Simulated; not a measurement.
# In2ZnTe4, PBE: a self-consistent calculation at fixed positions

Program: an electronic-structure code (development build), plane waves with its own PAW datasets. The cell is strained, with displaced atoms. It was generated, and needn't be a real material.

## Input

Lengths are in Å, energies in eV and positions fractional. Keys for the starting density, mixing and convergence are left out.

```yaml
crystal:
  lattice:
    - [0.000212, 6.075229, -0.020935]
    - [5.999883, 0.000212, 0.013712]
    - [2.98634, 3.058648, -6.089267]
  atoms:
    - { symbol: In, position: [0.532442, 0.503574, 0.979994] }
    - { symbol: In, position: [0.749385, 0.232151, 0.509077] }
    - { symbol: Zn, position: [0.999629, 0.985925, 0.996425] }
    - { symbol: Te, position: [0.38952, 0.390986, 0.727927] }
    - { symbol: Te, position: [0.639865, 0.158081, 0.234455] }
    - { symbol: Te, position: [0.849293, 0.875596, 0.763826] }
    - { symbol: Te, position: [0.130507, 0.642607, 0.235052] }
kpoints:
  mp_grid: { grid: [4, 4, 3], shift: [0.0, 0.5, 0.0] }
magnetization:
  spin_polarized: false
scf:
  occupations: { method: fermi_dirac }
  lower_state_search: "off"
hamiltonian:
  pseudopotentials: { kind: paw }
  xc: pbe
basis:
  ecutwfc: 420
```

## Result

- Free energy: -42434.3061 eV per cell, -6062.0437 eV per atom (its zero depends on the PAW datasets)
- Energy extrapolated to zero smearing: -42434.3060 eV per cell
- Valence electrons: 102
- k-points at the start of the run: 24
- Spin: not polarised

Electrons near each atom are the smooth valence density's integral over a sphere (radii in Å: In 1.40, Zn 1.40, Te 1.40). The spheres may overlap, only waves up to 11 Å⁻¹ are summed, and the values aren't ionic charges.

| Atom | Electrons |
|---|---|
| In 1 | 11.86 |
| In 2 | 11.79 |
| Zn 3 | 11.30 |
| Te 4 | 14.25 |
| Te 5 | 14.34 |
| Te 6 | 14.46 |
| Te 7 | 14.23 |

Long-wave Fourier components of the smooth valence density, as its integral over the cell times exp(-iG·r), in electrons:

| h k l | d, Å | Re | Im |
|---|---|---|---|
| 0 0 1 | 6.085 | 12.6 | 2.14 |
| 1 0 1 | 5.451 | -0.36 | -10.3 |
| 1 0 0 | 5.421 | -1.81 | 15.5 |
| 0 1 0 | 5.391 | -0.88 | -9.08 |
| 0 1 1 | 5.372 | -0.26 | 12.7 |
| 1 1 1 | 4.269 | 9.31 | -3.65 |
| 1 -1 0 | 4.269 | 9.44 | -1.77 |
| 1 -1 1 | 3.508 | 19.6 | 39.8 |
| 1 1 2 | 3.498 | 26.1 | -41.0 |
| 1 1 0 | 3.492 | 30.8 | 41.5 |
| 1 -1 -1 | 3.482 | 26.8 | -45.9 |
| 1 0 2 | 3.385 | -0.29 | 9.02 |
| 0 1 -1 | 3.368 | 2.41 | 11.1 |
| 1 0 -1 | 3.363 | 4.69 | -1.63 |

This state isn't known to be the ground state.
